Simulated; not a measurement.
# MnBe2, PBE: a self-consistent calculation at fixed positions

Program: an electronic-structure code (development build), plane waves with its own PAW datasets. The cell is a known structure type with other elements put in, at an estimated volume. It was generated, and needn't be a real material.

## Input

Lengths are in Å, energies in eV and positions fractional. Keys for the starting density, mixing and convergence are left out.

```yaml
crystal:
  lattice:
    - [2.81756716, 0.0, 0.0]
    - [-1.40878358, 2.44008742, 0.0]
    - [0.0, 0.0, 4.61918504]
  atoms:
    - { symbol: Mn, position: [0.0, 0.0, 0.0], spin: 4.5, spin_axis: [1.0, 0.0, 0.0] }
    - { symbol: Be, position: [0.33333, 0.66667, 0.25] }
    - { symbol: Be, position: [0.66667, 0.33333, 0.75] }
kpoints:
  mp_grid: { grid: [7, 7, 4], shift: [0.0, 0.0, 0.0] }
magnetization:
  noncollinear: true
  spin_orbit: false
  spin_spiral: { q: [0.0, 0.0, 0.0] }
scf:
  occupations: { method: fermi_dirac, width: 0.0259 }
hamiltonian:
  pseudopotentials: { kind: paw }
  xc: pbe
basis:
  ecutwfc: 420
```

## Result

- Free energy: -4081.1243 eV per cell, -1360.3748 eV per atom (its zero depends on the PAW datasets)
- Energy extrapolated to zero smearing: -4081.1236 eV per cell
- Valence electrons: 19
- k-points at the start of the run: 28
- Spin: spinor wavefunctions

Electrons near each atom are the smooth valence density's integral over a sphere (radii in Å: Mn 1.40, Be 1.31). The spheres may overlap, only waves up to 11 Å⁻¹ are summed, and the values aren't ionic charges. The spin moments are the program's own, under a smooth weight round each atom that overlaps its neighbours', so an atom can show some of a neighbour's spin and they needn't add up to the total. Each is in the spiral's frame at its atom.

| Atom | Electrons | Spin moment (x, y, z), μB |
|---|---|---|
| Mn 1 | 15.47 | 0.62, 0.00, 0.00 |
| Be 2 | 2.59 | 0.06, 0.00, 0.00 |
| Be 3 | 2.59 | 0.06, 0.00, 0.00 |

Long-wave Fourier components of the smooth valence density, as its integral over the cell times exp(-iG·r), in electrons:

| h k l | d, Å | Re | Im |
|---|---|---|---|
| 0 0 1 | 4.619 | 12.9 | 0.00 |
| 0 1 0 | 2.440 | 8.78 | 0.00 |
| 1 0 0 | 2.440 | 8.78 | 0.00 |
| 1 -1 0 | 2.440 | 8.78 | 0.00 |
| 0 0 2 | 2.310 | 8.08 | 0.00 |
| 0 1 1 | 2.158 | 8.14 | 0.00 |
| 0 1 -1 | 2.158 | 7.78 | 0.00 |
| 1 0 1 | 2.158 | 7.78 | 0.00 |
| 1 0 -1 | 2.158 | 8.14 | 0.00 |
| 1 -1 1 | 2.158 | 8.14 | 0.00 |
| 1 -1 -1 | 2.158 | 7.78 | 0.00 |
| 0 1 2 | 1.677 | 6.20 | 0.00 |
| 0 1 -2 | 1.677 | 5.89 | 0.00 |
| 1 0 2 | 1.677 | 5.89 | 0.00 |

This state isn't known to be the ground state.
